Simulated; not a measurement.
# CuAlS2, PBE: a self-consistent calculation at fixed positions

Program: an electronic-structure code (development build), plane waves with its own PAW datasets. The cell is a known structure type with other elements put in, then strained and with its atoms displaced. It was generated, and needn't be a real material.

## Input

Lengths are in Å, energies in eV and positions fractional. Keys for the starting density, mixing and convergence are left out.

```yaml
crystal:
  lattice:
    - [3.463341, -0.078801, -0.016056]
    - [-1.799914, 2.957285, 0.019942]
    - [-0.031378, 0.026885, 6.641594]
  atoms:
    - { symbol: Cu, position: [0.32778, 0.663863, 0.563671] }
    - { symbol: Al, position: [0.008665, 0.017169, 0.986234] }
    - { symbol: S, position: [0.319035, 0.642553, 0.187796] }
    - { symbol: S, position: [0.658694, 0.320719, 0.819691] }
kpoints:
  mp_grid: { grid: [6, 6, 3], shift: [0.5, 0.5, 0.0] }
magnetization:
  spin_polarized: false
scf:
  occupations: { method: fermi_dirac, width: 0.0367 }
  lower_state_search: "off"
hamiltonian:
  pseudopotentials: { kind: paw }
  xc: pbe
basis:
  ecutwfc: 420
```

## Result

- Free energy: -8968.5323 eV per cell, -2242.1331 eV per atom (its zero depends on the PAW datasets)
- Energy extrapolated to zero smearing: -8968.5323 eV per cell
- Valence electrons: 34
- k-points at the start of the run: 54
- Spin: not polarised

Electrons near each atom are the smooth valence density's integral over a sphere (radii in Å: Cu 1.40, Al 1.40, S 1.32). The spheres may overlap, only waves up to 11 Å⁻¹ are summed, and the values aren't ionic charges.

| Atom | Electrons |
|---|---|
| Cu 1 | 18.14 |
| Al 2 | 2.79 |
| S 3 | 5.50 |
| S 4 | 5.68 |

Long-wave Fourier components of the smooth valence density, as the integral over the cell of the density times exp(-iG·r), in electrons:

| h k l | d, Å | Re | Im |
|---|---|---|---|
| 0 0 1 | 6.641 | -10.2 | 6.92 |
| 0 0 2 | 3.321 | 7.10 | -10.6 |
| 1 -1 0 | 3.038 | -9.65 | 12.7 |
| 1 0 0 | 2.917 | -8.76 | -12.9 |
| 0 1 0 | 2.916 | -9.64 | 11.9 |
| 1 -1 -1 | 2.775 | 7.06 | -8.15 |
| 1 -1 1 | 2.750 | 4.98 | -14.0 |
| 0 1 1 | 2.677 | 4.56 | -13.5 |
| 1 0 -1 | 2.675 | 4.02 | 13.9 |
| 1 0 1 | 2.667 | 6.74 | 8.45 |
| 0 1 -1 | 2.662 | 7.23 | -8.74 |
| 1 -1 -2 | 2.255 | -13.1 | 2.88 |
| 1 -1 2 | 2.228 | 5.68 | 11.8 |
| 0 0 3 | 2.214 | -6.89 | 11.6 |

This state isn't known to be the ground state.
